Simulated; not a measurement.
# O6H6Y2, a composed functional: a self-consistent calculation at fixed positions

Program: an electronic-structure code (development build), plane waves with its own PAW datasets. The cell is strained, with displaced atoms. It was generated, and needn't be a real material.

## Input

Lengths are in Å, energies in eV and positions fractional. Keys for the starting density, mixing and convergence are left out.

```yaml
crystal:
  lattice:
    - [6.276465, 0.042288, 0.022423]
    - [-3.10161, 5.490501, 0.029143]
    - [0.012692, 0.026376, 3.548909]
  atoms:
    - { symbol: O, position: [0.389399, 0.30172, 0.247815] }
    - { symbol: O, position: [0.073953, 0.38881, 0.723648] }
    - { symbol: O, position: [0.685841, 0.083551, 0.222356] }
    - { symbol: O, position: [0.606247, 0.694507, 0.767518] }
    - { symbol: O, position: [0.923675, 0.607455, 0.266108] }
    - { symbol: O, position: [0.326187, 0.929185, 0.709819] }
    - { symbol: H, position: [0.259251, 0.142382, 0.236402] }
    - { symbol: H, position: [0.115148, 0.280371, 0.735053] }
    - { symbol: H, position: [0.869762, 0.110696, 0.227076] }
    - { symbol: H, position: [0.737054, 0.843065, 0.735665] }
    - { symbol: H, position: [0.896528, 0.74136, 0.241176] }
    - { symbol: H, position: [0.147034, 0.903635, 0.762807] }
    - { symbol: "Y", position: [0.320712, 0.66659, 0.2544] }
    - { symbol: "Y", position: [0.653099, 0.335134, 0.755461] }
kpoints:
  mp_grid: { grid: [4, 3, 5], shift: [0.0, 0.0, 0.0] }
magnetization:
  spin_polarized: false
scf:
  occupations: { method: fermi_dirac, width: 0.1116 }
  lower_state_search: "off"
hamiltonian:
  pseudopotentials: { kind: paw }
  xc: { exchange: { b88: 0.22, rpw86: 0.78 }, correlation: pbesol }
basis:
  ecutwfc: 420
```

## Result

- Free energy: -11327.0533 eV per cell, -809.0752 eV per atom (its zero depends on the PAW datasets)
- Energy extrapolated to zero smearing: -11327.0533 eV per cell
- Valence electrons: 64
- k-points at the start of the run: 31
- Spin: not polarised

Electrons near each atom are the smooth valence density's integral over a sphere (radii in Å: O 0.95, H 0.66, Y 1.40). The spheres may overlap, only waves up to 11 Å⁻¹ are summed, and the values aren't ionic charges.

| Atom | Electrons |
|---|---|
| O 1 | 5.91 |
| O 2 | 6.00 |
| O 3 | 5.75 |
| O 4 | 5.94 |
| O 5 | 5.90 |
| O 6 | 5.79 |
| H 7 | 1.14 |
| H 8 | 1.47 |
| H 9 | 0.82 |
| H 10 | 1.25 |
| H 11 | 1.14 |
| H 12 | 0.84 |
| Y 13 | 8.82 |
| Y 14 | 8.83 |

Long-wave Fourier components of the smooth valence density, as its integral over the cell times exp(-iG·r), in electrons:

| h k l | d, Å | Re | Im |
|---|---|---|---|
| 0 1 0 | 5.511 | -9.08 | -0.52 |
| 1 0 0 | 5.485 | -9.86 | -0.60 |
| 1 -1 0 | 5.423 | -10.1 | -0.65 |
| 0 0 1 | 3.549 | -0.95 | -0.12 |
| 1 1 0 | 3.189 | -1.66 | 0.50 |
| 1 -2 0 | 3.152 | 0.58 | 0.43 |
| 2 -1 0 | 3.138 | -0.42 | 1.88 |
| 0 1 1 | 3.004 | 2.14 | -0.62 |
| 1 0 1 | 2.998 | -3.54 | 1.27 |
| 1 -1 -1 | 2.971 | 0.42 | -0.10 |
| 1 -1 1 | 2.968 | 2.00 | 1.63 |
| 0 1 -1 | 2.964 | -1.11 | -0.51 |
| 1 0 -1 | 2.961 | 0.85 | 3.52 |
| 0 2 0 | 2.755 | -6.07 | -0.38 |

This state isn't known to be the ground state.
